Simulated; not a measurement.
# SeBeS4, PBE: a self-consistent calculation at fixed positions

Program: an electronic-structure code (development build), plane waves with its own PAW datasets. The cell is a known structure type with other elements put in, at an estimated volume. It was generated, and needn't be a real material.

## Input

Lengths are in Å, energies in eV and positions fractional. Keys for the starting density, mixing and convergence are left out.

```yaml
crystal:
  lattice:
    - [0.0, 5.566365, 0.0]
    - [5.566365, 0.0, 0.0]
    - [2.783183, 2.783183, -4.277051]
  atoms:
    - { symbol: Se, position: [0.0, 0.0, 0.0] }
    - { symbol: Be, position: [0.75, 0.25, 0.5] }
    - { symbol: S, position: [0.364, 0.002, 0.74] }
    - { symbol: S, position: [0.998, 0.104, 0.26] }
    - { symbol: S, position: [0.896, 0.258, 0.74] }
    - { symbol: S, position: [0.742, 0.636, 0.26] }
kpoints:
  mp_grid: { grid: [4, 4, 4], shift: [0.0, 0.0, 0.0] }
magnetization:
  spin_polarized: false
scf:
  occupations: { method: tetrahedron }
  lower_state_search: "off"
hamiltonian:
  pseudopotentials: { kind: paw }
  xc: pbe
basis:
  ecutwfc: 420
```

## Result

- Free energy: -9162.5938 eV per cell, -1527.0990 eV per atom (its zero depends on the PAW datasets)
- Valence electrons: 42
- k-points at the start of the run: 14
- Spin: not polarised

Electrons near each atom are the smooth valence density's integral over a sphere (radii in Å: Se 1.40, Be 1.31, S 1.32). The spheres may overlap, only waves up to 11 Å⁻¹ are summed, and the values aren't ionic charges.

| Atom | Electrons |
|---|---|
| Se 1 | 17.50 |
| Be 2 | 3.18 |
| S 3 | 6.01 |
| S 4 | 6.01 |
| S 5 | 6.01 |
| S 6 | 6.01 |

Long-wave Fourier components of the smooth valence density, as its integral over the cell times exp(-iG·r), in electrons:

| h k l | d, Å | Re | Im |
|---|---|---|---|
| 0 1 0 | 4.665 | 17.7 | -4.78 |
| 0 1 1 | 4.665 | 17.7 | 4.78 |
| 1 0 0 | 4.665 | 17.7 | 4.78 |
| 1 0 1 | 4.665 | 17.7 | -4.78 |
| 0 0 1 | 4.277 | 10.8 | 0.00 |
| 1 1 1 | 3.936 | 12.4 | 0.00 |
| 1 -1 0 | 3.936 | 12.4 | 0.00 |
| 1 1 0 | 2.896 | 10.9 | -7.17 |
| 1 1 2 | 2.896 | 10.9 | 7.17 |
| 1 -1 1 | 2.896 | 10.9 | -7.17 |
| 1 -1 -1 | 2.896 | 10.9 | 7.17 |
| 0 2 1 | 2.783 | 6.11 | 0.00 |
| 2 0 1 | 2.783 | 6.11 | 0.00 |
| 0 1 2 | 2.538 | 7.12 | 1.17 |

This state isn't known to be the ground state.
